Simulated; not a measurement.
# Si3BPr2, r2SCAN: a self-consistent calculation at fixed positions

Program: an electronic-structure code (development build), plane waves with its own PAW datasets. The cell is a crystal's, with a point defect. It was generated, and needn't be a real material.

## Input

Lengths are in Å, energies in eV and positions fractional. Keys for the starting density, mixing and convergence are left out.

```yaml
crystal:
  lattice:
    - [-0.022254, 3.880104, 0.030871]
    - [4.022934, -0.022254, -0.040162]
    - [2.066519, 1.878057, -6.706379]
  atoms:
    - { symbol: Si, position: [0.419542, 0.425521, 0.165131] }
    - { symbol: Si, position: [0.166718, 0.669238, 0.672854] }
    - { symbol: B, position: [0.342729, 0.820162, 0.331925] }
    - { symbol: Si, position: [0.584692, 0.588924, 0.828058] }
    - { symbol: Pr, position: [0.005619, 0.99451, 0.001796] }
    - { symbol: Pr, position: [0.739986, 0.256184, 0.496719] }
kpoints:
  mp_grid: { grid: [5, 5, 3], shift: [0.0, 0.0, 0.5] }
magnetization:
  spin_polarized: false
scf:
  occupations: { method: fermi_dirac }
  lower_state_search: standard
hamiltonian:
  pseudopotentials: { kind: paw }
  xc: r2scan
basis:
  ecutwfc: 500
```

## Result

- Free energy: -15971.7610 eV per cell, -2661.9602 eV per atom (its zero depends on the PAW datasets)
- Energy extrapolated to zero smearing: -15971.4976 eV per cell
- Valence electrons: 41
- k-points at the start of the run: 38
- Spin: not polarised

Electrons near each atom are the smooth valence density's integral over a sphere (radii in Å: Si 1.40, B 1.15, Pr 1.40). The spheres may overlap, only waves up to 11 Å⁻¹ are summed, and the values aren't ionic charges.

| Atom | Electrons |
|---|---|
| Si 1 | 3.64 |
| Si 2 | 3.86 |
| B 3 | 2.56 |
| Si 4 | 4.01 |
| Pr 5 | 10.55 |
| Pr 6 | 10.51 |

Long-wave Fourier components of the smooth valence density, as its integral over the cell times exp(-iG·r), in electrons:

| h k l | d, Å | Re | Im |
|---|---|---|---|
| 0 0 1 | 6.700 | 0.36 | 0.26 |
| 0 1 1 | 3.873 | 4.56 | 4.71 |
| 0 1 0 | 3.832 | 3.86 | -3.74 |
| 1 0 0 | 3.742 | 3.66 | 4.04 |
| 1 0 1 | 3.711 | 5.00 | -4.53 |
| 0 0 2 | 3.350 | 9.67 | 0.27 |
| 0 1 2 | 3.019 | 5.34 | -5.75 |
| 0 1 -1 | 2.960 | 5.37 | 5.56 |
| 1 0 -1 | 2.952 | 5.90 | -5.65 |
| 1 0 2 | 2.907 | 5.03 | 4.93 |
| 1 -1 0 | 2.808 | -0.31 | -0.63 |
| 1 1 1 | 2.777 | -0.34 | -0.33 |
| 1 -1 -1 | 2.613 | 10.1 | -0.30 |
| 1 1 2 | 2.568 | 9.72 | 0.53 |

This state isn't known to be the ground state.
